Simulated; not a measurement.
# GeNNi2, PBE: a self-consistent calculation at fixed positions

Program: an electronic-structure code (development build), plane waves with its own PAW datasets. The cell is a known structure type with other elements put in, then strained and with its atoms displaced. It was generated, and needn't be a real material.

## Input

Lengths are in Å, energies in eV and positions fractional. Keys for the starting density, mixing and convergence are left out.

```yaml
crystal:
  lattice:
    - [-0.023766, 2.759265, 2.668393]
    - [2.694965, -0.026256, 2.670883]
    - [2.694632, 2.761422, -0.025924]
  atoms:
    - { symbol: Ge, position: [0.502154, 0.531289, 0.488754] }
    - { symbol: "N", position: [0.024269, 0.955943, 0.024991] }
    - { symbol: Ni, position: [0.226958, 0.267778, 0.267673] }
    - { symbol: Ni, position: [0.741697, 0.736163, 0.732054] }
kpoints:
  mp_grid: { grid: [6, 6, 6], shift: [0.0, 0.5, 0.0] }
magnetization:
  spin_polarized: false
scf:
  occupations: { method: fermi_dirac }
  lower_state_search: "off"
hamiltonian:
  pseudopotentials: { kind: paw }
  xc: pbe
basis:
  ecutwfc: 420
```

## Result

- Free energy: -16355.3243 eV per cell, -4088.8311 eV per atom (its zero depends on the PAW datasets)
- Energy extrapolated to zero smearing: -16355.2644 eV per cell
- Valence electrons: 55
- k-points at the start of the run: 108
- Spin: not polarised

Electrons near each atom are the smooth valence density's integral over a sphere (radii in Å: Ge 1.40, N 1.02, Ni 1.38). The spheres may overlap, only waves up to 11 Å⁻¹ are summed, and the values aren't ionic charges.

| Atom | Electrons |
|---|---|
| Ge 1 | 13.66 |
| N 2 | 4.55 |
| Ni 3 | 18.08 |
| Ni 4 | 18.14 |

Long-wave Fourier components of the smooth valence density, as its integral over the cell times exp(-iG·r), in electrons:

| h k l | d, Å | Re | Im |
|---|---|---|---|
| 0 0 1 | 3.152 | -9.63 | -1.23 |
| 0 1 0 | 3.151 | -9.20 | 2.89 |
| 1 0 0 | 3.148 | -5.24 | -0.24 |
| 1 1 1 | 3.112 | -1.79 | 1.67 |
| 1 0 1 | 2.773 | -13.8 | -3.00 |
| 0 1 1 | 2.707 | -13.2 | -0.51 |
| 1 1 0 | 2.682 | -13.8 | -3.76 |
| 1 -1 0 | 1.946 | 28.8 | 2.79 |
| 0 1 -1 | 1.938 | 29.0 | -1.39 |
| 1 1 2 | 1.928 | 28.3 | 0.90 |
| 2 1 1 | 1.918 | 28.4 | 2.32 |
| 1 0 -1 | 1.914 | 28.7 | 1.36 |
| 1 2 1 | 1.897 | 27.6 | -0.44 |
| 1 -1 1 | 1.671 | -4.28 | -2.22 |

This state isn't known to be the ground state.
